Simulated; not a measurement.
# Rh2Mn2, a composed functional: a self-consistent calculation at fixed positions

Program: an electronic-structure code (development build), plane waves with its own PAW datasets. The cell is disordered. It was generated, and needn't be a real material.

## Input

Lengths are in Å, energies in eV and positions fractional. Keys for the starting density, mixing and convergence are left out.

```yaml
crystal:
  lattice:
    - [3.884474, 0.138683, -0.559397]
    - [0.058656, 3.559667, 0.243025]
    - [0.464775, 0.370987, 4.183369]
  atoms:
    - { symbol: Rh, position: [0.921586, 0.978412, 0.277247] }
    - { symbol: Rh, position: [0.417234, 0.825817, 0.953746] }
    - { symbol: Mn, position: [0.419499, 0.353387, 0.454178] }
    - { symbol: Mn, position: [0.92405, 0.493351, 0.768752] }
kpoints:
  mp_grid: { grid: [5, 5, 4], shift: [0.0, 0.0, 0.0] }
magnetization:
  spin_polarized: false
scf:
  occupations: { method: tetrahedron }
  lower_state_search: "off"
hamiltonian:
  pseudopotentials: { kind: paw }
  xc: { exchange: b88, correlation: lyp }
basis:
  ecutwfc: 420
```

## Result

- Free energy: -20644.0634 eV per cell, -5161.0158 eV per atom (its zero depends on the PAW datasets)
- Valence electrons: 64
- k-points at the start of the run: 51
- Spin: not polarised

Electrons near each atom are the smooth valence density's integral over a sphere (radii in Å: Rh 1.40, Mn 1.40). The spheres may overlap, only waves up to 11 Å⁻¹ are summed, and the values aren't ionic charges.

| Atom | Electrons |
|---|---|
| Rh 1 | 16.39 |
| Rh 2 | 16.42 |
| Mn 3 | 14.62 |
| Mn 4 | 14.66 |

Long-wave Fourier components of the smooth valence density, as its integral over the cell times exp(-iG·r), in electrons:

| h k l | d, Å | Re | Im |
|---|---|---|---|
| 0 0 1 | 4.170 | 0.10 | -0.56 |
| 1 0 0 | 3.921 | 0.33 | -0.60 |
| 0 1 0 | 3.520 | -0.81 | 2.79 |
| 0 1 1 | 2.928 | 4.40 | -0.81 |
| 1 0 -1 | 2.910 | -0.94 | -0.40 |
| 1 0 1 | 2.807 | -0.30 | -0.50 |
| 1 1 0 | 2.683 | 1.25 | 0.80 |
| 1 -1 0 | 2.560 | 0.99 | 0.52 |
| 0 1 -1 | 2.502 | 9.45 | 29.5 |
| 1 1 1 | 2.362 | 11.1 | -32.1 |
| 1 -1 -1 | 2.331 | -20.6 | 26.3 |
| 1 1 -1 | 2.164 | -15.3 | -2.86 |
| 0 0 2 | 2.085 | -1.79 | 12.3 |
| 1 -1 1 | 2.058 | -10.6 | -11.2 |

This state isn't known to be the ground state.
